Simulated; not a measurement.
# F6B2Sc2, a composed functional: a self-consistent calculation at fixed positions

Program: an electronic-structure code (development build), plane waves with its own PAW datasets. The cell is a known structure type with other elements put in, then strained and with its atoms displaced. It was generated, and needn't be a real material.

## Input

Lengths are in Å, energies in eV and positions fractional. Keys for the starting density, mixing and convergence are left out.

```yaml
crystal:
  lattice:
    - [5.040707, 0.012661, 0.018536]
    - [-2.509389, 4.399587, -0.007709]
    - [-2.496838, 1.464237, 5.42593]
  atoms:
    - { symbol: F, position: [0.949864, 0.746759, 0.750898] }
    - { symbol: F, position: [0.258993, 0.468364, 0.743504] }
    - { symbol: F, position: [0.530914, 0.04344, 0.744342] }
    - { symbol: F, position: [0.052857, 0.263334, 0.251627] }
    - { symbol: F, position: [0.761514, 0.542476, 0.248352] }
    - { symbol: F, position: [0.460301, 0.967925, 0.253438] }
    - { symbol: B, position: [0.250527, 0.760121, 0.748336] }
    - { symbol: B, position: [0.746617, 0.255823, 0.254099] }
    - { symbol: Sc, position: [0.01305, 0.015508, 0.005436] }
    - { symbol: Sc, position: [0.496033, 0.501579, 0.503111] }
kpoints:
  mp_grid: { grid: [4, 4, 4], shift: [0.5, 0.0, 0.5] }
magnetization:
  spin_polarized: false
scf:
  occupations: { method: fermi_dirac }
  lower_state_search: "off"
hamiltonian:
  pseudopotentials: { kind: paw }
  xc:
    exchange: { pbe: { weight: 1.0, kappa: 0.521, mu: 0.1635 } }
    correlation: pbe
basis:
  ecutwfc: 420
```

## Result

- Free energy: -9348.3182 eV per cell, -934.8318 eV per atom (its zero depends on the PAW datasets)
- Energy extrapolated to zero smearing: -9348.1000 eV per cell
- Valence electrons: 70
- k-points at the start of the run: 32
- Spin: not polarised

Electrons near each atom are the smooth valence density's integral over a sphere (radii in Å: F 0.96, B 1.15, Sc 1.40). The spheres may overlap, only waves up to 11 Å⁻¹ are summed, and the values aren't ionic charges.

| Atom | Electrons |
|---|---|
| F 1 | 6.78 |
| F 2 | 6.78 |
| F 3 | 6.80 |
| F 4 | 6.77 |
| F 5 | 6.82 |
| F 6 | 6.79 |
| B 7 | 4.19 |
| B 8 | 4.37 |
| Sc 9 | 9.59 |
| Sc 10 | 9.64 |

Long-wave Fourier components of the smooth valence density, as its integral over the cell times exp(-iG·r), in electrons:

| h k l | d, Å | Re | Im |
|---|---|---|---|
| 0 0 1 | 5.435 | -0.67 | -0.13 |
| 0 1 0 | 4.253 | -0.62 | -0.71 |
| 1 0 0 | 4.241 | -0.29 | -1.31 |
| 1 -1 -1 | 4.211 | 0.26 | -1.02 |
| 0 1 1 | 3.877 | 5.17 | -0.65 |
| 1 -1 0 | 3.858 | 5.67 | -0.52 |
| 1 0 -1 | 3.851 | 6.51 | 0.99 |
| 1 0 1 | 2.995 | 20.0 | -1.19 |
| 0 1 -1 | 2.991 | 20.4 | -0.37 |
| 1 -1 -2 | 2.970 | 19.8 | 1.83 |
| 0 0 2 | 2.717 | -20.1 | -1.10 |
| 0 1 2 | 2.622 | 0.36 | -0.29 |
| 1 -1 1 | 2.620 | 0.31 | 0.05 |
| 1 0 -2 | 2.608 | 0.42 | -0.41 |

This state isn't known to be the ground state.
